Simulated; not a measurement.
# SeS7Mg2Sc4, r2SCAN: a self-consistent calculation at fixed positions

Program: an electronic-structure code (development build), plane waves with its own PAW datasets. The cell is a crystal's, with a point defect. It was generated, and needn't be a real material.

## Input

Lengths are in Å, energies in eV and positions fractional. Keys for the starting density, mixing and convergence are left out.

```yaml
crystal:
  lattice:
    - [0.012797, 5.533613, 5.520286]
    - [5.523089, 0.003567, 5.529515]
    - [5.528634, 5.548387, -0.001977]
  atoms:
    - { symbol: Se, position: [0.41122, 0.376655, 0.37291] }
    - { symbol: S, position: [0.416166, 0.887476, 0.83297] }
    - { symbol: S, position: [0.372682, 0.386673, 0.839338] }
    - { symbol: S, position: [0.88645, 0.447886, 0.865945] }
    - { symbol: S, position: [0.88556, 0.361122, 0.37562] }
    - { symbol: S, position: [0.820113, 0.901381, 0.857068] }
    - { symbol: S, position: [0.426601, 0.869458, 0.356619] }
    - { symbol: S, position: [0.815691, 0.890322, 0.406384] }
    - { symbol: Mg, position: [0.015954, 0.992218, 0.974555] }
    - { symbol: Mg, position: [0.221004, 0.259721, 0.272914] }
    - { symbol: Sc, position: [0.663443, 0.620751, 0.589024] }
    - { symbol: Sc, position: [0.115981, 0.610828, 0.618117] }
    - { symbol: Sc, position: [0.61835, 0.626298, 0.162143] }
    - { symbol: Sc, position: [0.666103, 0.136195, 0.602578] }
kpoints:
  mp_grid: { grid: [3, 3, 3], shift: [0.5, 0.0, 0.5] }
magnetization:
  spin_polarized: true
scf:
  occupations: { method: gaussian, width: 0.2116 }
hamiltonian:
  pseudopotentials: { kind: paw }
  xc: r2scan
total_charge: -1
basis:
  ecutwfc: 500
```

## Result

- Free energy: -24251.2318 eV per cell, -1732.2308 eV per atom (its zero depends on the PAW datasets)
- Energy extrapolated to zero smearing: -24251.1689 eV per cell
- Valence electrons: 123
- k-points at the start of the run: 14
- Spin: collinear
- Total spin moment of the cell: about 0.4 μB

Electrons near each atom are the smooth valence density's integral over a sphere (radii in Å: Se 1.40, S 1.32, Mg 1.40, Sc 1.40). The spheres may overlap, only waves up to 11 Å⁻¹ are summed, and the values aren't ionic charges. The spin moments are the program's own, from other spheres that don't overlap.

| Atom | Electrons | Spin moment, μB |
|---|---|---|
| Se 1 | 15.28 | 0.00 |
| S 2 | 5.33 | 0.00 |
| S 3 | 5.34 | 0.00 |
| S 4 | 5.50 | 0.00 |
| S 5 | 5.60 | 0.00 |
| S 6 | 5.47 | 0.00 |
| S 7 | 5.43 | 0.00 |
| S 8 | 5.46 | 0.00 |
| Mg 9 | 8.68 | 0.00 |
| Mg 10 | 9.13 | 0.00 |
| Sc 11 | 9.49 | 0.09 |
| Sc 12 | 9.60 | 0.03 |
| Sc 13 | 9.56 | 0.08 |
| Sc 14 | 9.72 | 0.02 |

Long-wave Fourier components of the smooth valence density, as its integral over the cell times exp(-iG·r), in electrons:

| h k l | d, Å | Re | Im |
|---|---|---|---|
| 0 0 1 | 6.392 | -19.2 | -2.66 |
| 1 1 1 | 6.389 | -3.93 | -13.0 |
| 0 1 0 | 6.383 | -12.9 | -2.22 |
| 1 0 0 | 6.369 | -12.2 | 6.17 |
| 1 0 1 | 5.539 | 3.25 | 8.63 |
| 1 1 0 | 5.526 | -3.92 | 8.00 |
| 0 1 1 | 5.519 | 1.96 | 13.5 |
| 1 1 2 | 3.916 | 7.46 | 2.71 |
| 0 1 -1 | 3.916 | 24.8 | -0.86 |
| 2 1 1 | 3.908 | 6.85 | -0.07 |
| 1 2 1 | 3.908 | 8.15 | 9.04 |
| 1 -1 0 | 3.903 | 23.2 | 3.20 |
| 1 0 -1 | 3.902 | 22.8 | -11.5 |
| 1 0 2 | 3.343 | 23.2 | 9.35 |

This state isn't known to be the ground state.
